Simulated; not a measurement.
# Sc2Si2Pr, r2SCAN: a self-consistent calculation at fixed positions

Program: an electronic-structure code (development build), plane waves with its own PAW datasets. The cell is a known structure type with other elements put in, at an estimated volume. It was generated, and needn't be a real material.

## Input

Lengths are in Å, energies in eV and positions fractional. Keys for the starting density, mixing and convergence are left out.

```yaml
crystal:
  lattice:
    - [0.0, 4.328046, 0.0]
    - [4.328046, 0.0, 0.0]
    - [2.164023, 2.164023, -5.065967]
  atoms:
    - { symbol: Sc, position: [0.75, 0.25, 0.5] }
    - { symbol: Sc, position: [0.25, 0.75, 0.5] }
    - { symbol: Si, position: [0.375, 0.375, 0.25] }
    - { symbol: Si, position: [0.625, 0.625, 0.75] }
    - { symbol: Pr, position: [0.0, 0.0, 0.0] }
kpoints:
  mp_grid: { grid: [5, 5, 4], shift: [0.0, 0.0, 0.5] }
magnetization:
  spin_polarized: false
scf:
  occupations: { method: fermi_dirac }
  lower_state_search: standard
hamiltonian:
  pseudopotentials: { kind: paw }
  xc: r2scan
basis:
  ecutwfc: 500
```

## Result

- Free energy: -12508.4836 eV per cell, -2501.6967 eV per atom (its zero depends on the PAW datasets)
- Energy extrapolated to zero smearing: -12508.3235 eV per cell
- Valence electrons: 43
- k-points at the start of the run: 30
- Spin: not polarised

Electrons near each atom are the smooth valence density's integral over a sphere (radii in Å: Sc 1.40, Si 1.40, Pr 1.40). The spheres may overlap, only waves up to 11 Å⁻¹ are summed, and the values aren't ionic charges.

| Atom | Electrons |
|---|---|
| Sc 1 | 9.99 |
| Sc 2 | 9.99 |
| Si 3 | 3.71 |
| Si 4 | 3.71 |
| Pr 5 | 10.43 |

Long-wave Fourier components of the smooth valence density, as its integral over the cell times exp(-iG·r), in electrons:

| h k l | d, Å | Re | Im |
|---|---|---|---|
| 0 0 1 | 5.066 | -8.38 | 0.00 |
| 0 1 0 | 3.980 | 4.87 | 0.00 |
| 0 1 1 | 3.980 | 4.87 | 0.00 |
| 1 0 0 | 3.980 | 4.87 | 0.00 |
| 1 0 1 | 3.980 | 4.87 | 0.00 |
| 1 1 1 | 3.060 | -4.77 | 0.00 |
| 1 -1 0 | 3.060 | -4.77 | 0.00 |
| 0 1 2 | 2.663 | 5.76 | 0.00 |
| 0 1 -1 | 2.663 | 5.76 | 0.00 |
| 1 0 2 | 2.663 | 5.76 | 0.00 |
| 1 0 -1 | 2.663 | 5.76 | 0.00 |
| 1 1 0 | 2.619 | 15.5 | 0.00 |
| 1 1 2 | 2.619 | 15.5 | 0.00 |
| 1 -1 1 | 2.619 | 15.5 | 0.00 |

This state isn't known to be the ground state.
